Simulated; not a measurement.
# Cs2Sm2Zn2Se6, PBE: a self-consistent calculation at fixed positions

Program: an electronic-structure code (development build), plane waves with its own PAW datasets. The cell is a slab in vacuum. It was generated, and needn't be a real material.

## Input

Lengths are in Å, energies in eV and positions fractional. Keys for the starting density, mixing and convergence are left out.

```yaml
crystal:
  lattice:
    - [11.234617, 0.0, 0.0]
    - [-0.0448, 4.128685, 0.0]
    - [0.0, 0.0, 19.070374]
  atoms:
    - { symbol: Cs, position: [0.74597, 0.988385, 0.168116] }
    - { symbol: Cs, position: [0.263637, 0.502018, 0.170068] }
    - { symbol: Sm, position: [0.989784, 0.426781, 0.363363] }
    - { symbol: Sm, position: [0.497077, 0.424764, 0.370697] }
    - { symbol: Zn, position: [0.727645, 0.925489, 0.400327] }
    - { symbol: Zn, position: [0.23826, 0.927174, 0.338252] }
    - { symbol: Se, position: [0.925195, 0.496051, 0.067113] }
    - { symbol: Se, position: [0.455875, 0.901154, 0.268474] }
    - { symbol: Se, position: [0.071464, 0.983174, 0.261992] }
    - { symbol: Se, position: [0.564512, 0.444546, 0.055809] }
    - { symbol: Se, position: [0.744308, 0.386762, 0.3279] }
    - { symbol: Se, position: [0.246749, 0.987297, 0.01791] }
kpoints:
  mp_grid: { grid: [2, 4, 1], shift: [0.5, 0.5, 0.0] }
magnetization:
  spin_polarized: false
scf:
  occupations: { method: fermi_dirac }
  lower_state_search: "off"
hamiltonian:
  pseudopotentials: { kind: paw }
  xc: pbe
basis:
  ecutwfc: 420
```

## Result

- Free energy: -67275.9083 eV per cell, -5606.3257 eV per atom (its zero depends on the PAW datasets)
- Energy extrapolated to zero smearing: -67274.8185 eV per cell
- Valence electrons: 170
- k-points at the start of the run: 4
- Spin: not polarised

Electrons near each atom are the smooth valence density's integral over a sphere (radii in Å: Cs 1.40, Sm 1.40, Zn 1.40, Se 1.40). The spheres may overlap, only waves up to 11 Å⁻¹ are summed, and the values aren't ionic charges.

| Atom | Electrons |
|---|---|
| Cs 1 | 6.69 |
| Cs 2 | 6.71 |
| Sm 3 | 13.67 |
| Sm 4 | 13.66 |
| Zn 5 | 11.16 |
| Zn 6 | 11.09 |
| Se 7 | 14.58 |
| Se 8 | 14.99 |
| Se 9 | 15.06 |
| Se 10 | 14.56 |
| Se 11 | 15.15 |
| Se 12 | 14.54 |

Long-wave Fourier components of the smooth valence density, as the integral over the cell of the density times exp(-iG·r), in electrons:

| h k l | d, Å | Re | Im |
|---|---|---|---|
| 0 0 1 | 19.070 | 6.47 | -115 |
| 1 0 0 | 11.234 | -3.36 | 2.82 |
| 1 0 1 | 9.679 | 4.82 | -11.8 |
| 1 0 -1 | 9.679 | -1.85 | -14.1 |
| 0 0 2 | 9.535 | -14.6 | 30.9 |
| 1 0 2 | 7.270 | -8.02 | 1.86 |
| 1 0 -2 | 7.270 | 3.89 | 8.18 |
| 0 0 3 | 6.357 | 70.4 | -28.4 |
| 2 0 0 | 5.617 | 3.00 | -5.77 |
| 1 0 3 | 5.532 | 21.3 | -2.61 |
| 1 0 -3 | 5.532 | -26.5 | -5.63 |
| 2 0 1 | 5.388 | -5.82 | -3.79 |
| 2 0 -1 | 5.388 | 2.68 | 9.66 |
| 2 0 2 | 4.840 | -3.08 | 1.00 |

This state isn't known to be the ground state. Spin polarisation was switched off, and a magnetic state may lie much lower.
